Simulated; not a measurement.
# Nb4Hf6Sn6, PBE: a self-consistent calculation at fixed positions

Program: an electronic-structure code (development build), plane waves with its own PAW datasets. The cell is a known structure type with other elements put in, then strained and with its atoms displaced. It was generated, and needn't be a real material.

## Input

Lengths are in Å, energies in eV and positions fractional. Keys for the starting density, mixing and convergence are left out.

```yaml
crystal:
  lattice:
    - [4.122402, 7.183745, 0.000208]
    - [-4.145069, 7.196831, 0.008564]
    - [-0.005777, 0.003501, 5.73613]
  atoms:
    - { symbol: Nb, position: [0.323574, 0.35156, 0.997385] }
    - { symbol: Nb, position: [0.684822, 0.649402, 0.502267] }
    - { symbol: Nb, position: [0.664651, 0.685407, 0.024458] }
    - { symbol: Nb, position: [0.328207, 0.349247, 0.50983] }
    - { symbol: Hf, position: [0.260718, 0.757644, 0.238559] }
    - { symbol: Hf, position: [0.254594, 0.006491, 0.768198] }
    - { symbol: Hf, position: [0.006182, 0.251851, 0.253776] }
    - { symbol: Hf, position: [0.756976, 0.254786, 0.761091] }
    - { symbol: Hf, position: [0.740448, 0.021982, 0.229128] }
    - { symbol: Hf, position: [0.998031, 0.757454, 0.716961] }
    - { symbol: Sn, position: [0.605693, 0.400362, 0.269012] }
    - { symbol: Sn, position: [0.592685, 0.011574, 0.752819] }
    - { symbol: Sn, position: [0.004427, 0.5975, 0.229259] }
    - { symbol: Sn, position: [0.379647, 0.625581, 0.728795] }
    - { symbol: Sn, position: [0.3819, 0.986857, 0.251933] }
    - { symbol: Sn, position: [0.996423, 0.372081, 0.742298] }
kpoints:
  mp_grid: { grid: [3, 3, 3], shift: [0.0, 0.0, 0.5] }
magnetization:
  spin_polarized: false
scf:
  occupations: { method: fermi_dirac }
  lower_state_search: "off"
hamiltonian:
  pseudopotentials: { kind: paw }
  xc: pbe
basis:
  ecutwfc: 420
```

## Result

- Free energy: -148685.6324 eV per cell, -9292.8520 eV per atom (its zero depends on the PAW datasets)
- Energy extrapolated to zero smearing: -148685.4504 eV per cell
- Valence electrons: 292
- k-points at the start of the run: 14
- Spin: not polarised

Electrons near each atom are the smooth valence density's integral over a sphere (radii in Å: Nb 1.40, Hf 1.40, Sn 1.40). The spheres may overlap, only waves up to 11 Å⁻¹ are summed, and the values aren't ionic charges.

| Atom | Electrons |
|---|---|
| Nb 1 | 11.32 |
| Nb 2 | 11.37 |
| Nb 3 | 11.36 |
| Nb 4 | 11.34 |
| Hf 5 | 23.96 |
| Hf 6 | 23.97 |
| Hf 7 | 23.92 |
| Hf 8 | 23.90 |
| Hf 9 | 23.82 |
| Hf 10 | 23.81 |
| Sn 11 | 12.62 |
| Sn 12 | 12.56 |
| Sn 13 | 12.61 |
| Sn 14 | 12.61 |
| Sn 15 | 12.67 |
| Sn 16 | 12.68 |

Long-wave Fourier components of the smooth valence density, as its integral over the cell times exp(-iG·r), in electrons:

| h k l | d, Å | Re | Im |
|---|---|---|---|
| 1 1 0 | 7.190 | 12.7 | -7.38 |
| 0 1 0 | 7.177 | 11.1 | -3.19 |
| 1 0 0 | 7.158 | 10.6 | -3.16 |
| 0 0 1 | 5.736 | 1.54 | -1.03 |
| 1 1 1 | 4.487 | -4.27 | -2.49 |
| 0 1 1 | 4.486 | 10.0 | -0.12 |
| 1 1 -1 | 4.481 | 1.32 | -0.98 |
| 1 0 -1 | 4.479 | -3.81 | -2.80 |
| 0 1 -1 | 4.476 | 6.26 | -4.68 |
| 1 0 1 | 4.474 | -2.40 | 2.41 |
| 1 2 0 | 4.153 | -28.9 | -0.67 |
| 2 1 0 | 4.141 | -34.7 | -0.50 |
| 1 -1 0 | 4.134 | -37.3 | 2.96 |
| 2 2 0 | 3.595 | -32.8 | 2.83 |

This state isn't known to be the ground state.
